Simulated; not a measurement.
# Ge2Ca2Mn2, HSE06: a self-consistent calculation at fixed positions

Program: an electronic-structure code (development build), plane waves with its own PAW datasets. The cell matches entry 1539711 of the Crystallography Open Database, at 1.049 times its volume per atom.

## Input

Lengths are in Å, energies in eV and positions fractional. Keys for the starting density, mixing and convergence are left out.

```yaml
crystal:
  lattice:
    - [4.305068, 0.0, 0.0]
    - [0.0, 4.305068, 0.0]
    - [0.0, 0.0, 7.31262]
  atoms:
    - { symbol: Ge, position: [0.0, 0.5, 0.721] }
    - { symbol: Ge, position: [0.5, 0.0, 0.279] }
    - { symbol: Ca, position: [0.0, 0.5, 0.165] }
    - { symbol: Ca, position: [0.5, 0.0, 0.835] }
    - { symbol: Mn, position: [0.0, 0.0, 0.0] }
    - { symbol: Mn, position: [0.5, 0.5, 0.0] }
kpoints:
  mp_grid: { grid: [3, 3, 2], shift: [0, 0, 0] }
magnetization:
  spin_polarized: false
scf:
  occupations: { method: cold, width: 0.0466 }
hamiltonian:
  pseudopotentials: { kind: paw }
  xc: hse06
basis:
  ecutwfc: 420
```

## Result

The hybrid ran on the mesh above. Its free energy and density were then corrected to a 4×4×3 mesh, by adding the change that a PBE run showed between the two meshes.

- Free energy: -20012.3257 eV per cell, -3335.3876 eV per atom (its zero depends on the PAW datasets)
- Valence electrons: 78
- k-points at the start of the run: 6
- Spin: not polarised

Electrons near each atom are the smooth valence density's integral over a sphere (radii in Å: Ge 1.40, Ca 1.40, Mn 1.40). The spheres may overlap, only waves up to 11 Å⁻¹ are summed, and the values aren't ionic charges.

| Atom | Electrons |
|---|---|
| Ge 1 | 12.64 |
| Ge 2 | 12.64 |
| Ca 3 | 8.92 |
| Ca 4 | 8.92 |
| Mn 5 | 14.54 |
| Mn 6 | 14.54 |

Long-wave Fourier components of the smooth valence density, as its integral over the cell times exp(-iG·r), in electrons:

| h k l | d, Å | Re | Im |
|---|---|---|---|
| 0 0 1 | 7.313 | 32.4 | 0.00 |
| 0 1 1 | 3.710 | 0.00 | -9.94 |
| 0 1 -1 | 3.710 | 0.00 | 9.94 |
| 1 0 1 | 3.710 | 0.00 | 9.94 |
| 1 0 -1 | 3.710 | 0.00 | -9.94 |
| 0 0 2 | 3.656 | -2.83 | 0.00 |
| 1 1 0 | 3.044 | -9.69 | 0.00 |
| 1 -1 0 | 3.044 | -9.69 | 0.00 |
| 1 1 1 | 2.810 | 17.9 | 0.00 |
| 1 1 -1 | 2.810 | 17.9 | 0.00 |
| 1 -1 1 | 2.810 | 17.9 | 0.00 |
| 1 -1 -1 | 2.810 | 17.9 | 0.00 |
| 0 1 2 | 2.787 | 0.00 | 15.8 |
| 0 1 -2 | 2.787 | 0.00 | -15.8 |

This state isn't known to be the ground state.
